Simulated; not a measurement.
# OsBe, a composed functional: a self-consistent calculation at fixed positions

Program: an electronic-structure code (development build), plane waves with its own PAW datasets. The cell is a known structure type with other elements put in, then strained and with its atoms displaced. It was generated, and needn't be a real material.

## Input

Lengths are in Å, energies in eV and positions fractional. Keys for the starting density, mixing and convergence are left out.

```yaml
crystal:
  lattice:
    - [2.751838, 0.038514, -0.019443]
    - [0.038514, 2.8885, -0.047861]
    - [-0.019443, -0.047861, 2.843247]
  atoms:
    - { symbol: Os, position: [0.010664, 0.99444, 0.024404] }
    - { symbol: Be, position: [0.501518, 0.524971, 0.477997] }
kpoints:
  mp_grid: { grid: [6, 6, 6], shift: [0.0, 0.0, 0.0] }
magnetization:
  spin_polarized: false
scf:
  occupations: { method: fermi_dirac }
  lower_state_search: "off"
hamiltonian:
  pseudopotentials: { kind: paw }
  xc:
    exchange: { pbe: { weight: 1.0, kappa: 0.537, mu: 0.2753 } }
    correlation: { pbe: { weight: 1.0, beta: 0.0446 } }
basis:
  ecutwfc: 420
```

## Result

- Free energy: -11558.1031 eV per cell, -5779.0516 eV per atom (its zero depends on the PAW datasets)
- Energy extrapolated to zero smearing: -11558.0643 eV per cell
- Valence electrons: 18
- k-points at the start of the run: 112
- Spin: not polarised

Electrons near each atom are the smooth valence density's integral over a sphere (radii in Å: Os 1.40, Be 1.31). The spheres may overlap, only waves up to 11 Å⁻¹ are summed, and the values aren't ionic charges.

| Atom | Electrons |
|---|---|
| Os 1 | 15.05 |
| Be 2 | 2.63 |

Long-wave Fourier components of the smooth valence density, as its integral over the cell times exp(-iG·r), in electrons:

| h k l | d, Å | Re | Im |
|---|---|---|---|
| 0 1 0 | 2.886 | 8.15 | 0.42 |
| 0 0 1 | 2.842 | 7.93 | -1.42 |
| 1 0 0 | 2.751 | 7.74 | -0.56 |
| 0 1 -1 | 2.059 | 5.36 | 0.95 |
| 1 1 0 | 2.019 | 5.24 | -0.18 |
| 0 1 1 | 1.992 | 5.06 | -0.59 |
| 1 0 -1 | 1.990 | 5.07 | 0.41 |
| 1 -1 0 | 1.965 | 4.91 | -0.48 |
| 1 0 1 | 1.964 | 4.82 | -1.04 |
| 1 1 -1 | 1.672 | 3.49 | 0.41 |
| 1 -1 1 | 1.626 | 3.20 | -0.80 |
| 1 1 1 | 1.621 | 3.22 | -0.60 |
| 1 -1 -1 | 1.607 | 3.20 | 0.16 |
| 0 2 0 | 1.443 | 2.21 | 0.17 |

This state isn't known to be the ground state.
